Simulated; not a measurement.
# Sc2Ge2Au2, PBE: a self-consistent calculation at fixed positions

Program: an electronic-structure code (development build), plane waves with its own PAW datasets. The cell is strained, with displaced atoms. It was generated, and needn't be a real material.

## Input

Lengths are in Å, energies in eV and positions fractional. Keys for the starting density, mixing and convergence are left out.

```yaml
crystal:
  lattice:
    - [2.141576, 3.582899, -0.107255]
    - [-2.232674, 3.635494, -0.188346]
    - [0.128856, -0.27119, 6.811483]
  atoms:
    - { symbol: Sc, position: [0.017387, 0.028498, 0.000822] }
    - { symbol: Sc, position: [0.030051, 0.947151, 0.498877] }
    - { symbol: Ge, position: [0.329983, 0.322932, 0.302415] }
    - { symbol: Ge, position: [0.691953, 0.668351, 0.811196] }
    - { symbol: Au, position: [0.306855, 0.331194, 0.685297] }
    - { symbol: Au, position: [0.659053, 0.634097, 0.191546] }
kpoints:
  mp_grid: { grid: [5, 5, 3], shift: [0.5, 0.0, 0.5] }
magnetization:
  spin_polarized: false
scf:
  occupations: { method: fermi_dirac, width: 0.0205 }
  lower_state_search: "off"
hamiltonian:
  pseudopotentials: { kind: paw }
  xc: pbe
basis:
  ecutwfc: 420
```

## Result

- Free energy: -39163.7924 eV per cell, -6527.2987 eV per atom (its zero depends on the PAW datasets)
- Energy extrapolated to zero smearing: -39163.7923 eV per cell
- Valence electrons: 88
- k-points at the start of the run: 38
- Spin: not polarised

Electrons near each atom are the smooth valence density's integral over a sphere (radii in Å: Sc 1.40, Ge 1.40, Au 1.40). The spheres may overlap, only waves up to 11 Å⁻¹ are summed, and the values aren't ionic charges.

| Atom | Electrons |
|---|---|
| Sc 1 | 9.67 |
| Sc 2 | 9.67 |
| Ge 3 | 13.31 |
| Ge 4 | 13.26 |
| Au 5 | 18.13 |
| Au 6 | 18.18 |

Long-wave Fourier components of the smooth valence density, as the integral over the cell of the density times exp(-iG·r), in electrons:

| h k l | d, Å | Re | Im |
|---|---|---|---|
| 0 0 1 | 6.791 | 0.04 | -0.61 |
| 0 1 0 | 3.774 | -11.7 | -0.92 |
| 1 0 0 | 3.700 | -6.59 | -2.92 |
| 1 1 0 | 3.600 | -11.0 | -3.22 |
| 0 1 -1 | 3.406 | -2.94 | 9.02 |
| 0 0 2 | 3.396 | -20.1 | -4.48 |
| 1 1 -1 | 3.291 | 6.31 | -11.8 |
| 1 0 -1 | 3.264 | -3.83 | 12.0 |
| 1 0 1 | 3.235 | 2.94 | 18.8 |
| 0 1 1 | 3.201 | 1.16 | 12.1 |
| 1 1 1 | 3.080 | -3.32 | -20.7 |
| 0 1 -2 | 2.621 | 27.4 | -0.69 |
| 1 1 -2 | 2.575 | 25.9 | 0.82 |
| 1 0 -2 | 2.515 | 24.4 | -2.48 |

This state isn't known to be the ground state.
